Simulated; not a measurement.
# Pr2Co2O6, PBE +U: a self-consistent calculation at fixed positions

Program: an electronic-structure code (development build), plane waves with its own PAW datasets. The cell is a known structure type with other elements put in, then strained and with its atoms displaced. It was generated, and needn't be a real material.

## Input

Lengths are in Å, energies in eV and positions fractional. Keys for the starting density, mixing and convergence are left out.

```yaml
crystal:
  lattice:
    - [2.742146, 1.582689, 4.435363]
    - [-2.776513, 1.598319, 4.451194]
    - [-0.003647, -3.1682, 4.43866]
  atoms:
    - { symbol: Pr, position: [0.261343, 0.255099, 0.235327] }
    - { symbol: Pr, position: [0.75435, 0.761151, 0.750412] }
    - { symbol: Co, position: [0.98394, 0.997562, 0.003579] }
    - { symbol: Co, position: [0.468605, 0.51548, 0.491184] }
    - { symbol: O, position: [0.715739, 0.79214, 0.244105] }
    - { symbol: O, position: [0.229029, 0.698725, 0.800656] }
    - { symbol: O, position: [0.797363, 0.2605, 0.695369] }
    - { symbol: O, position: [0.285234, 0.195613, 0.765047] }
    - { symbol: O, position: [0.758386, 0.294187, 0.180851] }
    - { symbol: O, position: [0.201434, 0.768919, 0.303512] }
kpoints:
  mp_grid: { grid: [4, 4, 4], shift: [0.5, 0.0, 0.5] }
magnetization:
  spin_polarized: false
scf:
  occupations: { method: fermi_dirac }
hamiltonian:
  pseudopotentials: { kind: paw }
  xc: pbe
  hubbard:
    projectors: all-electron-ortho-atomic
    sites:
      - { species: Co, l: d, u_eff: 2.59 }
      - { species: Pr, l: f, u_eff: 5.78 }
basis:
  ecutwfc: 420
```

## Result

- Free energy: -27524.8605 eV per cell, -2752.4860 eV per atom (its zero depends on the PAW datasets)
- Energy extrapolated to zero smearing: -27524.8545 eV per cell
- Valence electrons: 96
- k-points at the start of the run: 32
- Spin: not polarised

Electrons near each atom are the smooth valence density's integral over a sphere (radii in Å: Pr 1.40, Co 1.39, O 0.95). The spheres may overlap, only waves up to 11 Å⁻¹ are summed, and the values aren't ionic charges.

| Atom | Electrons |
|---|---|
| Pr 1 | 10.24 |
| Pr 2 | 10.27 |
| Co 3 | 17.73 |
| Co 4 | 17.43 |
| O 5 | 5.69 |
| O 6 | 5.68 |
| O 7 | 5.63 |
| O 8 | 5.65 |
| O 9 | 5.67 |
| O 10 | 5.73 |

Eigenvalues of the Hubbard occupation matrices (for one spin):

- Pr 1 4f: 0.01 0.01 0.01 0.01 0.01 0.02 1.00
- Pr 2 4f: 0.01 0.01 0.01 0.01 0.01 0.02 1.00
- Co 3 3d: 0.35 0.36 0.98 0.99 0.99
- Co 4 3d: 0.34 0.36 0.99 0.99 0.99

Long-wave Fourier components of the smooth valence density, as its integral over the cell times exp(-iG·r), in electrons:

| h k l | d, Å | Re | Im |
|---|---|---|---|
| 0 1 0 | 4.513 | 0.71 | 1.62 |
| 1 0 0 | 4.479 | 1.70 | -1.27 |
| 0 0 1 | 4.479 | 1.89 | -0.87 |
| 1 1 1 | 4.442 | -1.31 | -0.79 |
| 0 1 1 | 3.882 | 21.9 | -2.16 |
| 1 0 1 | 3.876 | 21.5 | 5.19 |
| 1 1 0 | 3.876 | 21.6 | 3.85 |
| 1 -1 0 | 2.759 | 24.1 | 3.26 |
| 0 1 -1 | 2.757 | 24.1 | -2.30 |
| 1 0 -1 | 2.744 | 24.0 | 2.16 |
| 1 2 1 | 2.742 | 25.6 | -2.04 |
| 1 1 2 | 2.727 | 25.9 | 2.29 |
| 2 1 1 | 2.725 | 24.1 | 7.36 |
| 1 -1 1 | 2.353 | 0.79 | -3.59 |

This state isn't known to be the ground state.
